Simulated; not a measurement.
# Dy2B4C4, a composed functional: a self-consistent calculation at fixed positions

Program: an electronic-structure code (development build), plane waves with its own PAW datasets. The cell is a known structure type with other elements put in, at an estimated volume. It was generated, and needn't be a real material.

## Input

Lengths are in Å, energies in eV and positions fractional. Keys for the starting density, mixing and convergence are left out.

```yaml
crystal:
  lattice:
    - [5.41731, 0.0, 0.0]
    - [0.0, 5.41731, 0.0]
    - [0.0, 0.0, 3.509361]
  atoms:
    - { symbol: Dy, position: [0.0, 0.0, 0.0] }
    - { symbol: Dy, position: [0.5, 0.5, 0.0] }
    - { symbol: B, position: [0.3629, 0.8629, 0.5] }
    - { symbol: B, position: [0.1371, 0.3629, 0.5] }
    - { symbol: B, position: [0.6371, 0.1371, 0.5] }
    - { symbol: B, position: [0.8629, 0.6371, 0.5] }
    - { symbol: C, position: [0.1618, 0.6618, 0.5] }
    - { symbol: C, position: [0.3382, 0.1618, 0.5] }
    - { symbol: C, position: [0.8382, 0.3382, 0.5] }
    - { symbol: C, position: [0.6618, 0.8382, 0.5] }
kpoints:
  mp_grid: { grid: [4, 4, 5], shift: [0.5, 0.5, 0.0] }
magnetization:
  spin_polarized: false
scf:
  occupations: { method: fermi_dirac, width: 0.0819 }
  lower_state_search: "off"
hamiltonian:
  pseudopotentials: { kind: paw }
  xc: { exchange: { pbe: 0.43, rpbe: 0.57 }, correlation: pbe }
basis:
  ecutwfc: 420
```

## Result

- Free energy: -22853.2462 eV per cell, -2285.3246 eV per atom (its zero depends on the PAW datasets)
- Energy extrapolated to zero smearing: -22852.7005 eV per cell
- Valence electrons: 68
- k-points at the start of the run: 9
- Spin: not polarised

Electrons near each atom are the smooth valence density's integral over a sphere (radii in Å: Dy 1.40, B 1.15, C 1.06). The spheres may overlap, only waves up to 11 Å⁻¹ are summed, and the values aren't ionic charges.

| Atom | Electrons |
|---|---|
| Dy 1 | 18.01 |
| Dy 2 | 18.01 |
| B 3 | 3.71 |
| B 4 | 3.71 |
| B 5 | 3.71 |
| B 6 | 3.71 |
| C 7 | 4.26 |
| C 8 | 4.26 |
| C 9 | 4.26 |
| C 10 | 4.26 |

Long-wave Fourier components of the smooth valence density, as its integral over the cell times exp(-iG·r), in electrons:

| h k l | d, Å | Re | Im |
|---|---|---|---|
| 1 1 0 | 3.831 | 23.0 | 0.00 |
| 1 -1 0 | 3.831 | 23.0 | 0.00 |
| 0 0 1 | 3.509 | 10.3 | 0.00 |
| 0 2 0 | 2.709 | 18.7 | 0.00 |
| 2 0 0 | 2.709 | 18.7 | 0.00 |
| 1 1 1 | 2.588 | 26.6 | 0.00 |
| 1 1 -1 | 2.588 | 26.6 | 0.00 |
| 1 -1 1 | 2.588 | 26.6 | 0.00 |
| 1 -1 -1 | 2.588 | 26.6 | 0.00 |
| 1 2 0 | 2.423 | -2.89 | 0.00 |
| 1 -2 0 | 2.423 | 2.89 | 0.00 |
| 2 1 0 | 2.423 | 2.89 | 0.00 |
| 2 -1 0 | 2.423 | -2.89 | 0.00 |
| 0 2 1 | 2.144 | 22.0 | 0.00 |

This state isn't known to be the ground state.
